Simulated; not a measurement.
# Er3In3Rh3, PBE: a self-consistent calculation at fixed positions

Program: an electronic-structure code (development build), plane waves with its own PAW datasets. The cell matches entry 1534758 of the Crystallography Open Database, at 1.028 times its volume per atom.

## Input

Lengths are in Å, energies in eV and positions fractional. Keys for the starting density, mixing and convergence are left out.

```yaml
crystal:
  lattice:
    - [7.53432, 0.0, 0.0]
    - [-3.76716, 6.524913, 0.0]
    - [0.0, 0.0, 3.875759]
  atoms:
    - { symbol: Er, position: [0.59458, 0.0, 0.5] }
    - { symbol: Er, position: [0.40542, 0.40542, 0.5] }
    - { symbol: Er, position: [0.0, 0.59458, 0.5] }
    - { symbol: In, position: [0.25803, 0.0, 0.0] }
    - { symbol: In, position: [0.74197, 0.74197, 0.0] }
    - { symbol: In, position: [0.0, 0.25803, 0.0] }
    - { symbol: Rh, position: [0.3333, 0.6667, 0.0] }
    - { symbol: Rh, position: [0.6667, 0.3333, 0.0] }
    - { symbol: Rh, position: [0.0, 0.0, 0.5] }
kpoints:
  mp_grid: { grid: [3, 3, 5], shift: [0.0, 0.0, 0.5] }
magnetization:
  spin_polarized: false
scf:
  occupations: { method: fermi_dirac }
  lower_state_search: "off"
hamiltonian:
  pseudopotentials: { kind: paw }
  xc: pbe
basis:
  ecutwfc: 420
```

## Result

- Free energy: -72266.3595 eV per cell, -8029.5955 eV per atom (its zero depends on the PAW datasets)
- Energy extrapolated to zero smearing: -72265.5033 eV per cell
- Valence electrons: 156
- k-points at the start of the run: 12
- Spin: not polarised

Electrons near each atom are the smooth valence density's integral over a sphere (radii in Å: Er 1.40, In 1.40, Rh 1.40). The spheres may overlap, only waves up to 11 Å⁻¹ are summed, and the values aren't ionic charges.

| Atom | Electrons |
|---|---|
| Er 1 | 20.03 |
| Er 2 | 20.03 |
| Er 3 | 20.03 |
| In 4 | 11.61 |
| In 5 | 11.61 |
| In 6 | 11.61 |
| Rh 7 | 16.25 |
| Rh 8 | 16.25 |
| Rh 9 | 16.36 |

Long-wave Fourier components of the smooth valence density, as its integral over the cell times exp(-iG·r), in electrons:

| h k l | d, Å | Re | Im |
|---|---|---|---|
| 0 1 0 | 6.525 | -2.77 | 0.00 |
| 1 0 0 | 6.525 | -2.77 | 0.00 |
| 1 -1 0 | 6.525 | -2.79 | 0.00 |
| 0 0 1 | 3.876 | -9.92 | 0.00 |
| 1 1 0 | 3.767 | 6.84 | 15.0 |
| 1 -2 0 | 3.767 | 6.84 | 15.0 |
| 2 -1 0 | 3.767 | 6.84 | -15.0 |
| 0 1 1 | 3.332 | -5.79 | 0.00 |
| 0 1 -1 | 3.332 | -5.79 | 0.00 |
| 1 0 1 | 3.332 | -5.79 | 0.00 |
| 1 0 -1 | 3.332 | -5.79 | 0.00 |
| 1 -1 1 | 3.332 | -5.80 | 0.00 |
| 1 -1 -1 | 3.332 | -5.80 | 0.00 |
| 0 2 0 | 3.263 | 18.7 | 0.00 |

This state isn't known to be the ground state.
